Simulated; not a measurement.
# CdSe, HSE06: a self-consistent calculation at fixed positions

Program: an electronic-structure code (development build), plane waves with its own PAW datasets. The cell is a known structure type with other elements put in, at an estimated volume. It was generated, and needn't be a real material.

## Input

Lengths are in Å, energies in eV and positions fractional. Keys for the starting density, mixing and convergence are left out.

```yaml
crystal:
  lattice:
    - [0.0, 2.840837, 2.840837]
    - [2.840837, 0.0, 2.840837]
    - [2.840837, 2.840837, 0.0]
  atoms:
    - { symbol: Cd, position: [0.0, 0.0, 0.0] }
    - { symbol: Se, position: [0.25, 0.25, 0.25] }
kpoints:
  mp_grid: { grid: [3, 3, 3], shift: [0, 0, 0] }
magnetization:
  spin_polarized: false
scf:
  occupations: { method: fermi_dirac }
hamiltonian:
  pseudopotentials: { kind: paw }
  xc: hse06
basis:
  ecutwfc: 420
```

## Result

The hybrid ran on the mesh above. Its free energy and density were then corrected to a 6×6×6 mesh, by adding the change that a PBE run showed between the two meshes.

- Free energy: -13729.5508 eV per cell, -6864.7754 eV per atom (its zero depends on the PAW datasets)
- Valence electrons: 36
- k-points at the start of the run: 4
- Spin: not polarised

Electrons near each atom are the smooth valence density's integral over a sphere (radii in Å: Cd 1.40, Se 1.40). The spheres may overlap, only waves up to 11 Å⁻¹ are summed, and the values aren't ionic charges.

| Atom | Electrons |
|---|---|
| Cd 1 | 19.07 |
| Se 2 | 15.34 |

Long-wave Fourier components of the smooth valence density, as its integral over the cell times exp(-iG·r), in electrons:

| h k l | d, Å | Re | Im |
|---|---|---|---|
| 0 0 1 | 3.280 | 14.2 | -11.6 |
| 0 1 0 | 3.280 | 14.2 | -11.6 |
| 1 0 0 | 3.280 | 14.2 | -11.6 |
| 1 1 1 | 3.280 | 14.2 | 11.6 |
| 0 1 1 | 2.841 | 2.44 | 0.00 |
| 1 0 1 | 2.841 | 2.44 | 0.00 |
| 1 1 0 | 2.841 | 2.44 | 0.00 |
| 0 1 -1 | 2.009 | 17.1 | 0.00 |
| 1 0 -1 | 2.009 | 17.1 | 0.00 |
| 1 1 2 | 2.009 | 17.1 | 0.00 |
| 1 2 1 | 2.009 | 17.1 | 0.00 |
| 1 -1 0 | 2.009 | 17.1 | 0.00 |
| 2 1 1 | 2.009 | 17.1 | 0.00 |
| 0 1 2 | 1.713 | 7.43 | 6.54 |

This state isn't known to be the ground state.
